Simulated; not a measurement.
# O2TeTi2, PBE +U: a self-consistent calculation at fixed positions

Program: an electronic-structure code (development build), plane waves with its own PAW datasets. The cell is a known structure type with other elements put in, then strained and with its atoms displaced. It was generated, and needn't be a real material.

## Input

Lengths are in Å, energies in eV and positions fractional. Keys for the starting density, mixing and convergence are left out.

```yaml
crystal:
  lattice:
    - [-0.036863, 3.595012, -0.037408]
    - [3.669971, -0.036863, -0.112588]
    - [1.994615, 1.838237, -5.569201]
  atoms:
    - { symbol: O, position: [0.254031, 0.745004, 0.491679] }
    - { symbol: O, position: [0.745599, 0.294976, 0.495691] }
    - { symbol: Te, position: [0.034244, 0.068081, 0.962754] }
    - { symbol: Ti, position: [0.355036, 0.366907, 0.331853] }
    - { symbol: Ti, position: [0.669945, 0.675025, 0.682177] }
kpoints:
  mp_grid: { grid: [5, 5, 4], shift: [0.5, 0.5, 0.5] }
magnetization:
  spin_polarized: true
scf:
  occupations: { method: methfessel_paxton, width: 0.1019 }
hamiltonian:
  pseudopotentials: { kind: paw }
  xc: pbe
  hubbard:
    projectors: all-electron-ortho-atomic
    sites: [{ species: Ti, l: d, u_eff: 3.65 }]
    double_counting: amf
basis:
  ecutwfc: 420
```

## Result

- Free energy: -13120.0207 eV per cell, -2624.0041 eV per atom (its zero depends on the PAW datasets)
- Energy extrapolated to zero smearing: -13120.0207 eV per cell
- Valence electrons: 52
- k-points at the start of the run: 50
- Spin: collinear
- Total spin moment of the cell: about 0.0 μB

Electrons near each atom are the smooth valence density's integral over a sphere (radii in Å: O 0.95, Te 1.40, Ti 1.40). The spheres may overlap, only waves up to 11 Å⁻¹ are summed, and the values aren't ionic charges. The spin moments are the program's own, from other spheres that don't overlap.

| Atom | Electrons | Spin moment, μB |
|---|---|---|
| O 1 | 5.78 | 0.00 |
| O 2 | 5.78 | 0.01 |
| Te 3 | 14.27 | -0.01 |
| Ti 4 | 11.27 | 0.55 |
| Ti 5 | 11.12 | -0.56 |

Long-wave Fourier components of the smooth valence density, as its integral over the cell times exp(-iG·r), in electrons:

| h k l | d, Å | Re | Im |
|---|---|---|---|
| 0 0 1 | 5.485 | -7.07 | 3.10 |
| 0 1 1 | 3.543 | 4.57 | -0.91 |
| 1 0 1 | 3.438 | 2.80 | 1.15 |
| 0 1 0 | 3.411 | -0.93 | -2.96 |
| 1 0 0 | 3.393 | 1.25 | -1.51 |
| 0 0 2 | 2.743 | 8.41 | 5.32 |
| 0 1 2 | 2.674 | 19.8 | -2.49 |
| 1 -1 0 | 2.593 | 13.0 | 1.38 |
| 1 0 2 | 2.592 | 20.5 | -0.10 |
| 1 1 1 | 2.539 | 11.7 | -5.68 |
| 1 0 -1 | 2.535 | 19.9 | -3.88 |
| 0 1 -1 | 2.510 | 19.5 | -6.08 |
| 1 -1 -1 | 2.371 | 9.12 | -0.09 |
| 1 1 2 | 2.358 | 8.61 | 0.22 |

This state isn't known to be the ground state.
